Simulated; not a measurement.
# Ir4Si2, r2SCAN: a self-consistent calculation at fixed positions

Program: an electronic-structure code (development build), plane waves with its own PAW datasets. The cell is a known structure type with other elements put in, then strained and with its atoms displaced. It was generated, and needn't be a real material.

## Input

Lengths are in Å, energies in eV and positions fractional. Keys for the starting density, mixing and convergence are left out.

```yaml
crystal:
  lattice:
    - [-2.825161, 2.88284, 2.41484]
    - [2.813726, -2.896532, 2.417522]
    - [2.8111, 2.88247, -2.431113]
  atoms:
    - { symbol: Ir, position: [0.461091, 0.441986, 0.339914] }
    - { symbol: Ir, position: [0.605175, 0.914011, 0.001777] }
    - { symbol: Ir, position: [0.134052, 0.075633, 0.64858] }
    - { symbol: Ir, position: [0.947944, 0.645798, 0.036121] }
    - { symbol: Si, position: [0.981551, 0.50053, 0.526226] }
    - { symbol: Si, position: [0.501924, 0.019671, 0.479272] }
kpoints:
  mp_grid: { grid: [5, 5, 5], shift: [0.5, 0.5, 0.5] }
magnetization:
  spin_polarized: false
scf:
  occupations: { method: gaussian, width: 0.1527 }
  lower_state_search: "off"
hamiltonian:
  pseudopotentials: { kind: paw }
  xc: r2scan
basis:
  ecutwfc: 500
```

## Result

- Free energy: -49072.4311 eV per cell, -8178.7385 eV per atom (its zero depends on the PAW datasets)
- Energy extrapolated to zero smearing: -49072.4070 eV per cell
- Valence electrons: 76
- k-points at the start of the run: 63
- Spin: not polarised

Electrons near each atom are the smooth valence density's integral over a sphere (radii in Å: Ir 1.40, Si 1.40). The spheres may overlap, only waves up to 11 Å⁻¹ are summed, and the values aren't ionic charges.

| Atom | Electrons |
|---|---|
| Ir 1 | 16.39 |
| Ir 2 | 16.30 |
| Ir 3 | 16.50 |
| Ir 4 | 16.46 |
| Si 5 | 4.82 |
| Si 6 | 5.04 |

Long-wave Fourier components of the smooth valence density, as the integral over the cell of the density times exp(-iG·r), in electrons:

| h k l | d, Å | Re | Im |
|---|---|---|---|
| 1 -1 0 | 4.036 | 11.6 | -6.73 |
| 0 0 1 | 4.016 | 6.60 | -3.41 |
| 0 1 -1 | 3.714 | -0.16 | 2.16 |
| 1 0 0 | 3.693 | -1.76 | -0.43 |
| 1 0 -1 | 3.674 | -2.52 | 3.39 |
| 0 1 0 | 3.657 | 2.41 | 5.63 |
| 1 -1 1 | 2.883 | -15.2 | 2.99 |
| 1 -1 -1 | 2.812 | -14.7 | 3.15 |
| 1 1 -1 | 2.416 | -28.5 | 9.62 |
| 1 -2 1 | 2.272 | 0.15 | 22.5 |
| 0 1 -2 | 2.269 | 1.39 | 20.7 |
| 2 -1 0 | 2.267 | -6.56 | -21.3 |
| 1 0 1 | 2.256 | 5.20 | 18.6 |
| 2 -1 -1 | 2.245 | -2.65 | -16.8 |

This state isn't known to be the ground state.
